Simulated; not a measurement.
# Sm2N2, r2SCAN: a self-consistent calculation at fixed positions

Program: an electronic-structure code (development build), plane waves with its own PAW datasets. The cell is a known structure type with other elements put in, at an estimated volume. It was generated, and needn't be a real material.

## Input

Lengths are in Å, energies in eV and positions fractional. Keys for the starting density, mixing and convergence are left out.

```yaml
crystal:
  lattice:
    - [4.81870296, 2.40935148, 2.40935148]
    - [2.40935148, 4.81870296, 2.40935148]
    - [2.40935148, 2.40935148, 4.81870296]
  atoms:
    - { symbol: Sm, position: [0.0, 0.0, 0.0], spin: 5.0 }
    - { symbol: Sm, position: [0.5, 0.5, 0.5], spin: 5.0 }
    - { symbol: "N", position: [0.25, 0.25, 0.25] }
    - { symbol: "N", position: [0.75, 0.75, 0.75] }
kpoints:
  mp_grid: { grid: [6, 6, 6], shift: [0.5, 0.5, 0.5] }
magnetization:
  spin_polarized: true
scf:
  occupations: { method: fermi_dirac, width: 0.0678 }
hamiltonian:
  pseudopotentials: { kind: paw }
  xc: r2scan
basis:
  ecutwfc: 500
```

## Result

- Free energy: -17291.1089 eV per cell, -4322.7772 eV per atom (its zero depends on the PAW datasets)
- Energy extrapolated to zero smearing: -17291.1068 eV per cell
- Valence electrons: 42
- k-points at the start of the run: 108 (the crystal's symmetry wasn't imposed)
- Spin: collinear
- Total spin moment of the cell: about 10.0 μB

Electrons near each atom are the smooth valence density's integral over a sphere (radii in Å: Sm 1.40, N 1.02). The spheres may overlap, only waves up to 11 Å⁻¹ are summed, and the values aren't ionic charges. The spin moments are the program's own, from other spheres that don't overlap.

| Atom | Electrons | Spin moment, μB |
|---|---|---|
| Sm 1 | 13.95 | 4.95 |
| Sm 2 | 13.95 | 4.95 |
| N 3 | 4.95 | -0.22 |
| N 4 | 4.95 | -0.22 |

Long-wave Fourier components of the smooth valence density, as its integral over the cell times exp(-iG·r), in electrons:

| h k l | d, Å | Re | Im |
|---|---|---|---|
| 0 1 1 | 2.782 | 9.42 | 0.00 |
| 1 0 1 | 2.782 | 9.42 | 0.00 |
| 1 1 0 | 2.782 | 9.42 | 0.00 |
| 2 2 2 | 2.782 | 9.42 | 0.00 |
| 1 1 2 | 2.409 | 19.2 | 0.00 |
| 2 1 1 | 2.409 | 19.2 | 0.00 |
| 1 2 1 | 2.409 | 19.2 | 0.00 |
| 2 2 3 | 1.855 | 0.02 | 0.00 |
| 2 3 2 | 1.855 | -0.02 | 0.00 |
| 0 1 -1 | 1.704 | 10.0 | 0.00 |
| 1 0 -1 | 1.704 | 10.1 | 0.00 |
| 1 -1 0 | 1.704 | 10.1 | 0.00 |
| 2 3 3 | 1.704 | 10.0 | 0.00 |
| 3 2 3 | 1.704 | 10.1 | 0.00 |

This state isn't known to be the ground state. An open f shell has many self-consistent states, and a run often ends in a higher one.
